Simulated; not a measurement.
# P8Se8, r2SCAN: a self-consistent calculation at fixed positions

Program: an electronic-structure code (development build), plane waves with its own PAW datasets. The cell is a known structure type with other elements put in, at an estimated volume. It was generated, and needn't be a real material.

## Input

Lengths are in Å, energies in eV and positions fractional. Keys for the starting density, mixing and convergence are left out.

```yaml
crystal:
  lattice:
    - [5.054542, 4.72556, 0.0]
    - [5.054542, -4.72556, 0.0]
    - [1.956792, 0.0, -8.790202]
  atoms:
    - { symbol: P, position: [0.79267, 0.20357, 0.94509] }
    - { symbol: P, position: [0.79643, 0.20733, 0.55491] }
    - { symbol: P, position: [0.20733, 0.79643, 0.05491] }
    - { symbol: P, position: [0.20357, 0.79267, 0.44509] }
    - { symbol: P, position: [0.4382, 0.24136, 0.87389] }
    - { symbol: P, position: [0.75864, 0.5618, 0.62611] }
    - { symbol: P, position: [0.5618, 0.75864, 0.12611] }
    - { symbol: P, position: [0.24136, 0.4382, 0.37389] }
    - { symbol: Se, position: [0.054, 0.946, 0.75] }
    - { symbol: Se, position: [0.946, 0.054, 0.25] }
    - { symbol: Se, position: [0.5536, 0.4464, 0.75] }
    - { symbol: Se, position: [0.4464, 0.5536, 0.25] }
    - { symbol: Se, position: [0.4948, 0.1028, 0.6597] }
    - { symbol: Se, position: [0.8972, 0.5052, 0.8403] }
    - { symbol: Se, position: [0.5052, 0.8972, 0.3403] }
    - { symbol: Se, position: [0.1028, 0.4948, 0.1597] }
kpoints:
  mp_grid: { grid: [3, 3, 2], shift: [0.0, 0.0, 0.5] }
magnetization:
  spin_polarized: false
scf:
  occupations: { method: fermi_dirac, width: 0.0146 }
  lower_state_search: "off"
hamiltonian:
  pseudopotentials: { kind: paw }
  xc: r2scan
basis:
  ecutwfc: 500
```

## Result

- Free energy: -49877.5536 eV per cell, -3117.3471 eV per atom (its zero depends on the PAW datasets)
- Energy extrapolated to zero smearing: -49877.5536 eV per cell
- Valence electrons: 168
- k-points at the start of the run: 6
- Spin: not polarised

Electrons near each atom are the smooth valence density's integral over a sphere (radii in Å: P 1.39, Se 1.40). The spheres may overlap, only waves up to 11 Å⁻¹ are summed, and the values aren't ionic charges.

| Atom | Electrons |
|---|---|
| P 1 | 4.21 |
| P 2 | 4.21 |
| P 3 | 4.21 |
| P 4 | 4.21 |
| P 5 | 5.45 |
| P 6 | 5.45 |
| P 7 | 5.45 |
| P 8 | 5.45 |
| Se 9 | 14.62 |
| Se 10 | 14.62 |
| Se 11 | 16.44 |
| Se 12 | 16.44 |
| Se 13 | 15.16 |
| Se 14 | 15.16 |
| Se 15 | 15.16 |
| Se 16 | 15.16 |

Long-wave Fourier components of the smooth valence density, as the integral over the cell of the density times exp(-iG·r), in electrons:

| h k l | d, Å | Re | Im |
|---|---|---|---|
| 0 1 0 | 6.825 | -8.32 | 0.00 |
| 1 0 0 | 6.825 | -8.32 | 0.00 |
| 0 1 1 | 5.832 | -0.60 | 0.00 |
| 1 0 1 | 5.832 | 0.60 | 0.00 |
| 0 1 -1 | 5.037 | -42.1 | 0.00 |
| 1 0 -1 | 5.037 | 42.1 | 0.00 |
| 1 1 0 | 4.934 | 17.7 | 0.00 |
| 1 -1 0 | 4.726 | -6.34 | 0.00 |
| 0 0 2 | 4.395 | -65.6 | 0.00 |
| 1 -1 1 | 4.162 | 64.5 | 0.00 |
| 1 -1 -1 | 4.162 | -64.5 | 0.00 |
| 0 1 2 | 3.977 | -2.61 | 0.00 |
| 1 0 2 | 3.977 | -2.61 | 0.00 |
| 1 1 2 | 3.706 | -7.89 | 0.00 |

This state isn't known to be the ground state.
